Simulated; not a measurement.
# Ho2B2V6, r2SCAN: a self-consistent calculation at fixed positions

Program: an electronic-structure code (development build), plane waves with its own PAW datasets. The cell is a known structure type with other elements put in, at an estimated volume. It was generated, and needn't be a real material.

## Input

Lengths are in Å, energies in eV and positions fractional. Keys for the starting density, mixing and convergence are left out.

```yaml
crystal:
  lattice:
    - [4.13656598, 0.0, 4.13656598]
    - [0.0, 4.13656598, 0.0]
    - [4.13656598, 0.0, -4.13656598]
  atoms:
    - { symbol: Ho, position: [0.0, 0.0, 0.0], spin: 4.0 }
    - { symbol: Ho, position: [0.5, 0.0, 0.5], spin: 4.0 }
    - { symbol: B, position: [0.0, 0.5, 0.5], spin: 0.0 }
    - { symbol: B, position: [0.5, 0.5, 0.0], spin: 0.0 }
    - { symbol: V, position: [0.25, 0.5, 0.75], spin: 2.0 }
    - { symbol: V, position: [0.75, 0.5, 0.25], spin: 2.0 }
    - { symbol: V, position: [0.0, 0.0, 0.5], spin: 2.0 }
    - { symbol: V, position: [0.5, 0.0, 0.0], spin: 2.0 }
    - { symbol: V, position: [0.25, 0.5, 0.25], spin: 2.0 }
    - { symbol: V, position: [0.75, 0.5, 0.75], spin: 2.0 }
kpoints:
  mp_grid: { grid: [3, 4, 3], shift: [0.0, 0.5, 0.0] }
magnetization:
  spin_polarized: true
scf:
  occupations: { method: fermi_dirac }
hamiltonian:
  pseudopotentials: { kind: paw }
  xc: r2scan
basis:
  ecutwfc: 500
```

## Result

- Free energy: -40477.7076 eV per cell, -4047.7708 eV per atom (its zero depends on the PAW datasets)
- Energy extrapolated to zero smearing: -40477.5465 eV per cell
- Valence electrons: 126
- k-points at the start of the run: 18 (the crystal's symmetry wasn't imposed)
- Spin: collinear
- Total spin moment of the cell: about 0.7 μB

Electrons near each atom are the smooth valence density's integral over a sphere (radii in Å: Ho 1.40, B 1.15, V 1.40). The spheres may overlap, only waves up to 11 Å⁻¹ are summed, and the values aren't ionic charges. The spin moments are the program's own, from other spheres that don't overlap.

| Atom | Electrons | Spin moment, μB |
|---|---|---|
| Ho 1 | 19.10 | -3.97 |
| Ho 2 | 19.10 | 4.02 |
| B 3 | 3.45 | 0.00 |
| B 4 | 3.45 | 0.00 |
| V 5 | 12.50 | -1.16 |
| V 6 | 12.50 | -1.16 |
| V 7 | 12.50 | 1.32 |
| V 8 | 12.50 | 1.32 |
| V 9 | 12.50 | -1.05 |
| V 10 | 12.51 | 1.10 |

Long-wave Fourier components of the smooth valence density, as its integral over the cell times exp(-iG·r), in electrons:

| h k l | d, Å | Re | Im |
|---|---|---|---|
| 0 1 0 | 4.137 | 7.93 | 0.00 |
| 1 0 1 | 4.137 | 7.92 | 0.00 |
| 1 0 -1 | 4.137 | 7.95 | 0.00 |
| 0 0 2 | 2.925 | 12.9 | 0.01 |
| 1 1 1 | 2.925 | 12.9 | 0.00 |
| 1 1 -1 | 2.925 | 12.9 | 0.00 |
| 1 -1 1 | 2.925 | 12.9 | 0.00 |
| 1 -1 -1 | 2.925 | 12.9 | 0.00 |
| 2 0 0 | 2.925 | 12.9 | 0.01 |
| 1 0 -2 | 2.616 | 0.00 | -0.03 |
| 2 0 -1 | 2.616 | 0.00 | 0.03 |
| 0 1 2 | 2.388 | 61.4 | 0.00 |
| 0 1 -2 | 2.388 | 61.4 | 0.00 |
| 2 1 0 | 2.388 | 61.4 | 0.00 |

A later search on this cell and these settings reached a state 1.0 meV per atom lower, so the state above isn't the ground state. An open f shell has many self-consistent states, and a run often ends in a higher one.
